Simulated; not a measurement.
# YRh3BNi2Ti2Sb2, r2SCAN: a self-consistent calculation at fixed positions

Program: an electronic-structure code (development build), plane waves with its own PAW datasets. The cell is a stack of two films. It was generated, and needn't be a real material.

## Input

Lengths are in Å, energies in eV and positions fractional. Keys for the starting density, mixing and convergence are left out.

```yaml
crystal:
  lattice:
    - [4.158176, -3.2e-05, -0.001667]
    - [3.2e-05, -4.157869, 0.002655]
    - [-0.00448, -0.007133, 11.173554]
  atoms:
    - { symbol: "Y", position: [0.211301, 0.807679, 0.08779] }
    - { symbol: Rh, position: [0.687123, 0.318394, 0.092014] }
    - { symbol: Rh, position: [0.672502, 0.84346, 0.281591] }
    - { symbol: Rh, position: [0.192843, 0.336747, 0.275878] }
    - { symbol: B, position: [0.702887, 0.285139, 0.291999] }
    - { symbol: Ni, position: [0.886969, 0.88566, 0.596301] }
    - { symbol: Ni, position: [0.394139, 0.404378, 0.88003] }
    - { symbol: Ti, position: [0.338008, 0.876583, 0.481618] }
    - { symbol: Ti, position: [0.861191, 0.40168, 0.745305] }
    - { symbol: Sb, position: [0.901281, 0.399905, 0.48201] }
    - { symbol: Sb, position: [0.410584, 0.887076, 0.757869] }
kpoints:
  mp_grid: { grid: [4, 4, 2], shift: [0.0, 0.0, 0.5] }
magnetization:
  spin_polarized: false
scf:
  occupations: { method: fermi_dirac }
  lower_state_search: "off"
hamiltonian:
  pseudopotentials: { kind: paw }
  xc: r2scan
basis:
  ecutwfc: 500
```

## Result

- Free energy: -52962.8033 eV per cell, -4814.8003 eV per atom (its zero depends on the PAW datasets)
- Energy extrapolated to zero smearing: -52962.6902 eV per cell
- Valence electrons: 155
- k-points at the start of the run: 16
- Spin: not polarised

Electrons near each atom are the smooth valence density's integral over a sphere (radii in Å: Y 1.40, Rh 1.40, B 1.15, Ni 1.38, Ti 1.40, Sb 1.40). The spheres may overlap, only waves up to 11 Å⁻¹ are summed, and the values aren't ionic charges.

| Atom | Electrons |
|---|---|
| Y 1 | 8.87 |
| Rh 2 | 16.27 |
| Rh 3 | 16.62 |
| Rh 4 | 16.55 |
| B 5 | 3.46 |
| Ni 6 | 18.20 |
| Ni 7 | 17.77 |
| Ti 8 | 10.93 |
| Ti 9 | 10.82 |
| Sb 10 | 13.51 |
| Sb 11 | 13.35 |

Long-wave Fourier components of the smooth valence density, as its integral over the cell times exp(-iG·r), in electrons:

| h k l | d, Å | Re | Im |
|---|---|---|---|
| 0 0 1 | 11.174 | -11.0 | -4.49 |
| 0 0 2 | 5.587 | -13.5 | -2.69 |
| 1 0 0 | 4.158 | -5.33 | 6.83 |
| 0 1 0 | 4.158 | -5.54 | -4.42 |
| 0 1 1 | 3.898 | -25.1 | -17.2 |
| 1 0 -1 | 3.898 | -28.8 | -8.85 |
| 1 0 1 | 3.896 | -21.4 | -12.3 |
| 0 1 -1 | 3.895 | -11.2 | -18.9 |
| 0 0 3 | 3.724 | -12.9 | 4.91 |
| 0 1 2 | 3.337 | 10.4 | -17.3 |
| 1 0 -2 | 3.337 | -11.9 | 22.1 |
| 1 0 2 | 3.334 | 32.4 | -17.7 |
| 0 1 -2 | 3.333 | -12.4 | 19.1 |
| 1 1 0 | 2.940 | -2.32 | -2.19 |

This state isn't known to be the ground state.
